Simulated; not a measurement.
# Cs2PbCl6, a composed functional: a self-consistent calculation at fixed positions

Program: an electronic-structure code (development build), plane waves with its own PAW datasets. The cell is strained, with displaced atoms. It was generated, and needn't be a real material.

## Input

Lengths are in Å, energies in eV and positions fractional. Keys for the starting density, mixing and convergence are left out.

```yaml
crystal:
  lattice:
    - [-0.0088, 5.067359, 5.085138]
    - [5.075837, -0.011954, 5.088292]
    - [5.077363, 5.072038, -0.01348]
  atoms:
    - { symbol: Cs, position: [0.238436, 0.249452, 0.27152] }
    - { symbol: Cs, position: [0.751765, 0.771895, 0.756729] }
    - { symbol: Pb, position: [0.02389, 0.96881, 0.008561] }
    - { symbol: Cl, position: [0.755033, 0.233981, 0.267836] }
    - { symbol: Cl, position: [0.224034, 0.780967, 0.215011] }
    - { symbol: Cl, position: [0.258701, 0.770378, 0.730382] }
    - { symbol: Cl, position: [0.750828, 0.282846, 0.749799] }
    - { symbol: Cl, position: [0.228885, 0.249042, 0.76359] }
    - { symbol: Cl, position: [0.75463, 0.751227, 0.233667] }
kpoints:
  mp_grid: { grid: [3, 3, 3], shift: [0.5, 0.0, 0.5] }
magnetization:
  spin_polarized: false
scf:
  occupations: { method: cold, width: 0.0279 }
  lower_state_search: "off"
hamiltonian:
  pseudopotentials: { kind: paw }
  xc: { exchange: r2scan, correlation: pbe }
basis:
  ecutwfc: 500
```

## Result

- Free energy: -29804.5925 eV per cell, -3311.6214 eV per atom (its zero depends on the PAW datasets)
- Energy extrapolated to zero smearing: -29804.5925 eV per cell
- Valence electrons: 74
- k-points at the start of the run: 14
- Spin: not polarised

Electrons near each atom are the smooth valence density's integral over a sphere (radii in Å: Cs 1.40, Pb 1.40, Cl 1.28). The spheres may overlap, only waves up to 11 Å⁻¹ are summed, and the values aren't ionic charges.

| Atom | Electrons |
|---|---|
| Cs 1 | 6.71 |
| Cs 2 | 6.71 |
| Pb 3 | 12.29 |
| Cl 4 | 6.24 |
| Cl 5 | 6.54 |
| Cl 6 | 6.28 |
| Cl 7 | 6.20 |
| Cl 8 | 6.27 |
| Cl 9 | 6.26 |

Long-wave Fourier components of the smooth valence density, as the integral over the cell of the density times exp(-iG·r), in electrons:

| h k l | d, Å | Re | Im |
|---|---|---|---|
| 0 0 1 | 5.877 | 11.7 | -0.29 |
| 0 1 0 | 5.875 | 13.4 | 1.86 |
| 1 0 0 | 5.870 | 13.6 | -1.33 |
| 1 1 1 | 5.857 | 12.9 | 0.02 |
| 1 1 0 | 5.093 | 9.92 | -1.62 |
| 0 1 1 | 5.081 | 9.84 | 2.52 |
| 1 0 1 | 5.076 | 10.3 | -3.29 |
| 0 1 -1 | 3.601 | 7.94 | 4.94 |
| 1 0 -1 | 3.601 | 7.99 | -0.09 |
| 1 2 1 | 3.594 | 7.27 | -1.64 |
| 1 -1 0 | 3.594 | 7.78 | -3.88 |
| 2 1 1 | 3.589 | 8.21 | -4.49 |
| 1 1 2 | 3.588 | 8.18 | -2.09 |
| 1 1 -1 | 3.074 | 5.57 | 0.81 |

This state isn't known to be the ground state.
